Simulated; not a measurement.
# CdPt6MgSr2, a composed functional: a self-consistent calculation at fixed positions

Program: an electronic-structure code (development build), plane waves with its own PAW datasets. The cell is a known structure type with other elements put in, at an estimated volume. It was generated, and needn't be a real material.

## Input

Lengths are in Å, energies in eV and positions fractional. Keys for the starting density, mixing and convergence are left out.

```yaml
crystal:
  lattice:
    - [0.0, 6.220482, 0.0]
    - [6.220482, 0.0, 0.0]
    - [3.110241, 3.110241, -4.423611]
  atoms:
    - { symbol: Cd, position: [0.0, 0.0, 0.0] }
    - { symbol: Pt, position: [0.2466, 0.2466, 0.0] }
    - { symbol: Pt, position: [0.2466, 0.7534, 0.0] }
    - { symbol: Pt, position: [0.7534, 0.7534, 0.0] }
    - { symbol: Pt, position: [0.7534, 0.2466, 0.0] }
    - { symbol: Mg, position: [0.5, 0.5, 0.0] }
    - { symbol: Pt, position: [0.2471, 0.2471, 0.5058] }
    - { symbol: Pt, position: [0.7529, 0.7529, 0.4942] }
    - { symbol: Sr, position: [0.75, 0.25, 0.5] }
    - { symbol: Sr, position: [0.25, 0.75, 0.5] }
kpoints:
  mp_grid: { grid: [4, 4, 4], shift: [0.0, 0.0, 0.5] }
magnetization:
  spin_polarized: false
scf:
  occupations: { method: fermi_dirac }
  lower_state_search: "off"
hamiltonian:
  pseudopotentials: { kind: paw }
  xc:
    exchange: { pbe: { weight: 1.0, kappa: 0.987, mu: 0.1047 } }
    correlation: { pbe: { weight: 1.0, beta: 0.0553 } }
basis:
  ecutwfc: 420
```

## Result

- Free energy: -91094.1469 eV per cell, -9109.4147 eV per atom (its zero depends on the PAW datasets)
- Energy extrapolated to zero smearing: -91094.1092 eV per cell
- Valence electrons: 158
- k-points at the start of the run: 11
- Spin: not polarised

Electrons near each atom are the smooth valence density's integral over a sphere (radii in Å: Cd 1.40, Pt 1.40, Mg 1.40, Sr 1.40). The spheres may overlap, only waves up to 11 Å⁻¹ are summed, and the values aren't ionic charges.

| Atom | Electrons |
|---|---|
| Cd 1 | 21.59 |
| Pt 2 | 17.33 |
| Pt 3 | 17.33 |
| Pt 4 | 17.33 |
| Pt 5 | 17.33 |
| Mg 6 | 11.34 |
| Pt 7 | 17.31 |
| Pt 8 | 17.31 |
| Sr 9 | 8.20 |
| Sr 10 | 8.20 |

Long-wave Fourier components of the smooth valence density, as its integral over the cell times exp(-iG·r), in electrons:

| h k l | d, Å | Re | Im |
|---|---|---|---|
| 0 1 0 | 5.089 | 10.3 | 0.00 |
| 1 0 0 | 5.089 | 10.3 | 0.00 |
| 0 1 1 | 5.089 | 10.3 | 0.00 |
| 1 0 1 | 5.089 | 10.3 | 0.00 |
| 0 0 1 | 4.424 | 39.5 | 0.00 |
| 1 1 1 | 4.399 | 39.4 | 0.00 |
| 1 -1 0 | 4.399 | 39.4 | 0.00 |
| 1 1 0 | 3.119 | 8.18 | 0.00 |
| 1 1 2 | 3.119 | 8.18 | 0.00 |
| 1 -1 1 | 3.119 | 8.18 | 0.00 |
| 1 -1 -1 | 3.119 | 8.18 | 0.00 |
| 0 2 1 | 3.110 | 8.18 | 0.00 |
| 2 0 1 | 3.110 | 8.18 | 0.00 |
| 0 1 2 | 2.665 | 5.31 | 0.00 |

This state isn't known to be the ground state.
